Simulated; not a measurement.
# Rb2Br6W, PBE: a self-consistent calculation at fixed positions

Program: an electronic-structure code (development build), plane waves with its own PAW datasets. The cell is strained, with displaced atoms. It was generated, and needn't be a real material.

## Input

Lengths are in Å, energies in eV and positions fractional. Keys for the starting density, mixing and convergence are left out.

```yaml
crystal:
  lattice:
    - [-0.019147, 5.345715, 5.266647]
    - [5.297676, 0.021462, 5.226039]
    - [5.314524, 5.321955, 0.004614]
  atoms:
    - { symbol: Rb, position: [0.260493, 0.278101, 0.233521] }
    - { symbol: Rb, position: [0.749862, 0.761276, 0.745834] }
    - { symbol: Br, position: [0.762953, 0.247291, 0.258725] }
    - { symbol: Br, position: [0.263328, 0.752998, 0.227832] }
    - { symbol: Br, position: [0.233391, 0.76837, 0.77687] }
    - { symbol: Br, position: [0.734799, 0.236143, 0.775588] }
    - { symbol: Br, position: [0.231799, 0.236334, 0.773446] }
    - { symbol: Br, position: [0.746331, 0.73608, 0.238158] }
    - { symbol: W, position: [0.007315, 0.011304, 0.974231] }
kpoints:
  mp_grid: { grid: [3, 3, 3], shift: [0.0, 0.0, 0.0] }
magnetization:
  spin_polarized: false
scf:
  occupations: { method: fermi_dirac }
  lower_state_search: "off"
hamiltonian:
  pseudopotentials: { kind: paw }
  xc: pbe
basis:
  ecutwfc: 420
```

## Result

- Free energy: -33627.1920 eV per cell, -3736.3547 eV per atom (its zero depends on the PAW datasets)
- Energy extrapolated to zero smearing: -33627.0461 eV per cell
- Valence electrons: 74
- k-points at the start of the run: 14
- Spin: not polarised

Electrons near each atom are the smooth valence density's integral over a sphere (radii in Å: Rb 1.40, Br 1.40, W 1.40). The spheres may overlap, only waves up to 11 Å⁻¹ are summed, and the values aren't ionic charges.

| Atom | Electrons |
|---|---|
| Rb 1 | 7.44 |
| Rb 2 | 7.44 |
| Br 3 | 6.05 |
| Br 4 | 6.07 |
| Br 5 | 6.22 |
| Br 6 | 6.11 |
| Br 7 | 6.20 |
| Br 8 | 6.05 |
| W 9 | 12.30 |

Long-wave Fourier components of the smooth valence density, as its integral over the cell times exp(-iG·r), in electrons:

| h k l | d, Å | Re | Im |
|---|---|---|---|
| 1 0 0 | 6.145 | 11.7 | -0.33 |
| 1 1 1 | 6.115 | 12.0 | 0.28 |
| 0 0 1 | 6.108 | 15.6 | 1.50 |
| 0 1 0 | 6.082 | 12.2 | -0.67 |
| 1 0 1 | 5.323 | 8.11 | 0.18 |
| 0 1 1 | 5.316 | 8.36 | 4.29 |
| 1 1 0 | 5.244 | 8.36 | -0.85 |
| 1 -1 0 | 3.762 | 11.5 | 0.79 |
| 1 1 2 | 3.761 | 11.5 | 4.16 |
| 2 1 1 | 3.752 | 11.3 | -4.19 |
| 1 0 -1 | 3.746 | 11.2 | -4.58 |
| 1 2 1 | 3.720 | 11.4 | -2.04 |
| 0 1 -1 | 3.720 | 11.1 | -4.86 |
| 2 0 1 | 3.215 | 8.93 | 0.46 |

This state isn't known to be the ground state.
